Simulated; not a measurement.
# Br2Cd, LDA: a self-consistent calculation at fixed positions

Program: an electronic-structure code (development build), plane waves with its own PAW datasets. The cell is a crystal's, with a point defect. It was generated, and needn't be a real material.

## Input

Lengths are in Å, energies in eV and positions fractional. Keys for the starting density, mixing and convergence are left out.

```yaml
crystal:
  lattice:
    - [2.024365, 3.404637, 0.060463]
    - [-1.961368, 3.368265, 0.132942]
    - [-0.135191, -2.081704, 6.33461]
  atoms:
    - { symbol: Br, position: [0.910838, 0.030667, 0.95993] }
    - { symbol: Br, position: [0.249561, 0.275313, 0.782777] }
    - { symbol: Cd, position: [0.812282, 0.663586, 0.246581] }
kpoints:
  mp_grid: { grid: [5, 5, 3], shift: [0.0, 0.5, 0.0] }
magnetization:
  spin_polarized: false
scf:
  occupations: { method: gaussian, width: 0.102 }
  lower_state_search: "off"
hamiltonian:
  pseudopotentials: { kind: paw }
  xc: lda
basis:
  ecutwfc: 420
```

## Result

- Free energy: -13503.1158 eV per cell, -4501.0386 eV per atom (its zero depends on the PAW datasets)
- Energy extrapolated to zero smearing: -13503.1097 eV per cell
- Valence electrons: 34
- k-points at the start of the run: 38
- Spin: not polarised

Electrons near each atom are the smooth valence density's integral over a sphere (radii in Å: Br 1.40, Cd 1.40). The spheres may overlap, only waves up to 11 Å⁻¹ are summed, and the values aren't ionic charges.

| Atom | Electrons |
|---|---|
| Br 1 | 6.21 |
| Br 2 | 6.18 |
| Cd 3 | 18.58 |

Long-wave Fourier components of the smooth valence density, as its integral over the cell times exp(-iG·r), in electrons:

| h k l | d, Å | Re | Im |
|---|---|---|---|
| 0 0 1 | 6.388 | 7.06 | -11.0 |
| 1 0 0 | 3.406 | 8.42 | 11.7 |
| 0 1 0 | 3.385 | -4.66 | 8.33 |
| 1 1 -1 | 3.299 | 4.93 | -10.4 |
| 1 0 -1 | 3.260 | -13.1 | 6.03 |
| 1 1 0 | 3.247 | -14.2 | -0.53 |
| 0 0 2 | 3.194 | -14.1 | 1.99 |
| 0 1 -1 | 3.148 | -12.3 | -8.29 |
| 0 1 1 | 2.856 | 15.9 | 6.15 |
| 1 0 1 | 2.802 | 16.2 | -3.35 |
| 1 1 -2 | 2.692 | 16.7 | 1.65 |
| 1 1 1 | 2.610 | -1.17 | 11.2 |
| 1 0 -2 | 2.573 | -3.89 | -8.88 |
| 0 1 -2 | 2.472 | 6.43 | -9.59 |

This state isn't known to be the ground state.
